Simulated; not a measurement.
# Pd4Sb4Se4, PBE: a self-consistent calculation at fixed positions

Program: an electronic-structure code (development build), plane waves with its own PAW datasets. The cell is a slab in vacuum. It was generated, and needn't be a real material.

## Input

Lengths are in Å, energies in eV and positions fractional. Keys for the starting density, mixing and convergence are left out.

```yaml
crystal:
  lattice:
    - [6.051485, 0.0, 0.0]
    - [-0.262161, 6.116533, 0.0]
    - [0.0, 0.0, 23.3141123]
  atoms:
    - { symbol: Pd, position: [0.186757, 0.33503, 0.55734249] }
    - { symbol: Pd, position: [0.701228, 0.244662, 0.42528365] }
    - { symbol: Pd, position: [0.690042, 0.835657, 0.56509691] }
    - { symbol: Pd, position: [0.268129, 0.746448, 0.42908362] }
    - { symbol: Sb, position: [0.104595, 0.128743, 0.39705785] }
    - { symbol: Sb, position: [0.546293, 0.474636, 0.60294215] }
    - { symbol: Sb, position: [0.841131, 0.610819, 0.4584247] }
    - { symbol: Sb, position: [0.36175, 0.901036, 0.52656385] }
    - { symbol: Se, position: [0.039134, 0.708735, 0.59936124] }
    - { symbol: Se, position: [0.593764, 0.860256, 0.39804796] }
    - { symbol: Se, position: [0.794373, 0.175227, 0.54325056] }
    - { symbol: Se, position: [0.325352, 0.442249, 0.4589414] }
kpoints:
  mp_grid: { grid: [3, 3, 1], shift: [0.0, 0.5, 0.0] }
magnetization:
  spin_polarized: false
scf:
  occupations: { method: fermi_dirac }
hamiltonian:
  pseudopotentials: { kind: paw }
  xc: pbe
basis:
  ecutwfc: 420
efield:
  axis: 3
  dipole_correction: true
```

## Result

- Free energy: -75703.1069 eV per cell, -6308.5922 eV per atom (its zero depends on the PAW datasets)
- Energy extrapolated to zero smearing: -75703.0006 eV per cell
- Valence electrons: 196
- k-points at the start of the run: 5
- Spin: not polarised

Electrons near each atom are the smooth valence density's integral over a sphere (radii in Å: Pd 1.40, Sb 1.40, Se 1.40). The spheres may overlap, only waves up to 11 Å⁻¹ are summed, and the values aren't ionic charges.

| Atom | Electrons |
|---|---|
| Pd 1 | 17.33 |
| Pd 2 | 17.38 |
| Pd 3 | 17.98 |
| Pd 4 | 18.16 |
| Sb 5 | 13.03 |
| Sb 6 | 13.10 |
| Sb 7 | 13.13 |
| Sb 8 | 13.33 |
| Se 9 | 15.00 |
| Se 10 | 15.35 |
| Se 11 | 15.26 |
| Se 12 | 15.67 |

Long-wave Fourier components of the smooth valence density, as its integral over the cell times exp(-iG·r), in electrons:

| h k l | d, Å | Re | Im |
|---|---|---|---|
| 0 0 1 | 23.314 | -174 | -3.74 |
| 0 0 2 | 11.657 | 116 | 5.61 |
| 0 0 3 | 7.771 | -43.1 | -4.62 |
| 0 1 0 | 6.117 | -4.41 | 11.3 |
| 1 0 0 | 6.046 | -10.3 | 1.86 |
| 0 1 1 | 5.916 | 0.69 | -19.6 |
| 0 1 -1 | 5.916 | 8.33 | 1.85 |
| 1 0 1 | 5.852 | 6.13 | 3.12 |
| 1 0 -1 | 5.852 | 12.6 | -5.29 |
| 0 0 4 | 5.829 | -21.7 | 0.97 |
| 0 1 2 | 5.416 | 0.39 | 16.3 |
| 0 1 -2 | 5.416 | -9.72 | -11.0 |
| 1 0 2 | 5.367 | -1.00 | -8.37 |
| 1 0 -2 | 5.367 | -12.6 | 6.41 |

This state isn't known to be the ground state.
